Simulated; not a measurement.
# Ti2F6, RPBE with spin-orbit coupling: a self-consistent calculation at fixed positions

Program: an electronic-structure code (development build), plane waves with its own PAW datasets. The cell is a known structure type with other elements put in, at an estimated volume. It was generated, and needn't be a real material.

## Input

Lengths are in Å, energies in eV and positions fractional. Keys for the starting density, mixing and convergence are left out.

```yaml
crystal:
  lattice:
    - [5.07323003, 0.0, 0.0]
    - [-2.53661552, 4.39354708, 0.0]
    - [-2.53661552, 1.464512, 4.61726882]
  atoms:
    - { symbol: Ti, position: [0.0, 0.0, 0.0], spin: 1, spin_axis: [-0.46391, 0.26784, 0.84443] }
    - { symbol: Ti, position: [0.5, 0.5, 0.5], spin: 1, spin_axis: [-0.46391, 0.26784, 0.84443] }
    - { symbol: F, position: [0.1175, 0.25, 0.25] }
    - { symbol: F, position: [0.75, 0.6175, 0.25] }
    - { symbol: F, position: [0.3825, 0.8825, 0.25] }
    - { symbol: F, position: [0.8825, 0.75, 0.75] }
    - { symbol: F, position: [0.25, 0.3825, 0.75] }
    - { symbol: F, position: [0.6175, 0.1175, 0.75] }
kpoints:
  mp_grid: { grid: [4, 4, 4], shift: [0.0, 0.0, 0.0] }
magnetization:
  noncollinear: true
  spin_orbit: true
scf:
  occupations: { method: fermi_dirac }
hamiltonian:
  pseudopotentials: { kind: paw_fr }
  xc: rpbe
basis:
  ecutwfc: 420
```

## Result

- Free energy: -9880.6386 eV per cell, -1235.0798 eV per atom (its zero depends on the PAW datasets)
- Energy extrapolated to zero smearing: -9880.5408 eV per cell
- Valence electrons: 66
- k-points at the start of the run: 36
- Spin: spinor wavefunctions
- Total spin moment of the cell: about (-0.9, 0.5, 1.7) μB

Electrons near each atom are the smooth valence density's integral over a sphere (radii in Å: Ti 1.40, F 0.96). The spheres may overlap, only waves up to 11 Å⁻¹ are summed, and the values aren't ionic charges. The spin moments are the program's own, under a smooth weight round each atom that overlaps its neighbours', so an atom can show some of a neighbour's spin and they needn't add up to the total.

| Atom | Electrons | Spin moment (x, y, z), μB |
|---|---|---|
| Ti 1 | 11.47 | -0.39, 0.23, 0.71 |
| Ti 2 | 11.47 | -0.39, 0.22, 0.71 |
| F 3 | 6.76 | -0.04, 0.03, 0.08 |
| F 4 | 6.76 | -0.04, 0.03, 0.08 |
| F 5 | 6.76 | -0.04, 0.03, 0.08 |
| F 6 | 6.76 | -0.04, 0.03, 0.08 |
| F 7 | 6.76 | -0.04, 0.03, 0.08 |
| F 8 | 6.76 | -0.04, 0.03, 0.08 |

Long-wave Fourier components of the smooth valence density, as its integral over the cell times exp(-iG·r), in electrons:

| h k l | d, Å | Re | Im |
|---|---|---|---|
| 1 -1 0 | 3.710 | 20.6 | 0.00 |
| 1 0 -1 | 3.710 | 20.6 | 0.00 |
| 0 1 1 | 3.710 | 20.6 | 0.00 |
| 0 1 -1 | 2.720 | 9.73 | 0.00 |
| 1 -1 -2 | 2.720 | 9.73 | 0.00 |
| 1 0 1 | 2.720 | 9.73 | 0.00 |
| 1 -2 -1 | 2.537 | -1.63 | 0.00 |
| 1 1 0 | 2.537 | -1.63 | 0.00 |
| 2 -1 -1 | 2.537 | -1.63 | 0.00 |
| 0 0 2 | 2.309 | -16.1 | 0.00 |
| 1 -2 0 | 2.223 | -22.0 | 0.00 |
| 1 1 -1 | 2.223 | 22.0 | 0.00 |
| 2 -1 -2 | 2.223 | -22.0 | 0.00 |
| 2 -1 0 | 2.223 | 22.0 | 0.00 |

This state isn't known to be the ground state.
